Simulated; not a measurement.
# Cr2Cu2O4, r2SCAN: a self-consistent calculation at fixed positions

Program: an electronic-structure code (development build), plane waves with its own PAW datasets. The cell is a known structure type with other elements put in, at an estimated volume. It was generated, and needn't be a real material.

## Input

Lengths are in Å, energies in eV and positions fractional. Keys for the starting density, mixing and convergence are left out.

```yaml
crystal:
  lattice:
    - [3.07224343, 0.0, 0.0]
    - [-3.07224243, 5.32128555, 0.0]
    - [0.0, -1.77375849, 5.7165408]
  atoms:
    - { symbol: Cr, position: [0.5, 0.0, 0.5] }
    - { symbol: Cr, position: [0.5, 0.5, 0.5] }
    - { symbol: Cu, position: [0.0, 0.0, 0.0] }
    - { symbol: Cu, position: [0.0, 0.5, 0.0] }
    - { symbol: O, position: [0.111, 0.111, 0.333] }
    - { symbol: O, position: [0.111, 0.611, 0.333] }
    - { symbol: O, position: [0.889, 0.389, 0.667] }
    - { symbol: O, position: [0.889, 0.889, 0.667] }
kpoints:
  mp_grid: { grid: [7, 4, 3], shift: [0.0, 0.5, 0.0] }
magnetization:
  spin_polarized: true
scf:
  occupations: { method: fermi_dirac }
hamiltonian:
  pseudopotentials: { kind: paw }
  xc: r2scan
basis:
  ecutwfc: 500
```

## Result

- Free energy: -22305.6252 eV per cell, -2788.2032 eV per atom (its zero depends on the PAW datasets)
- Energy extrapolated to zero smearing: -22305.6252 eV per cell
- Valence electrons: 90
- k-points at the start of the run: 42
- Spin: collinear
- Total spin moment of the cell: about 6.0 μB

Electrons near each atom are the smooth valence density's integral over a sphere (radii in Å: Cr 1.40, Cu 1.40, O 0.95). The spheres may overlap, only waves up to 11 Å⁻¹ are summed, and the values aren't ionic charges. The spin moments are the program's own, from other spheres that don't overlap.

| Atom | Electrons | Spin moment, μB |
|---|---|---|
| Cr 1 | 13.83 | 2.49 |
| Cr 2 | 13.83 | 2.49 |
| Cu 3 | 18.71 | 0.00 |
| Cu 4 | 18.71 | 0.00 |
| O 5 | 5.78 | 0.00 |
| O 6 | 5.78 | 0.00 |
| O 7 | 5.78 | 0.00 |
| O 8 | 5.78 | 0.00 |

Long-wave Fourier components of the smooth valence density, as its integral over the cell times exp(-iG·r), in electrons:

| h k l | d, Å | Re | Im |
|---|---|---|---|
| 0 0 1 | 5.716 | -0.58 | 0.00 |
| 0 0 2 | 2.858 | 37.8 | 0.00 |
| 0 2 -1 | 2.629 | 22.8 | 0.00 |
| 1 0 0 | 2.629 | 22.8 | 0.00 |
| 1 -2 0 | 2.629 | 22.8 | 0.00 |
| 0 2 0 | 2.541 | 46.0 | 0.00 |
| 1 0 -1 | 2.541 | 46.0 | 0.00 |
| 1 -2 1 | 2.541 | 46.0 | 0.00 |
| 1 0 1 | 2.261 | 26.7 | 0.00 |
| 1 -2 -1 | 2.261 | 26.7 | 0.00 |
| 0 2 -2 | 2.261 | 26.7 | 0.00 |
| 0 2 1 | 2.102 | -2.39 | 0.00 |
| 1 0 -2 | 2.102 | -2.39 | 0.00 |
| 1 -2 2 | 2.102 | -2.39 | 0.00 |

This state isn't known to be the ground state.
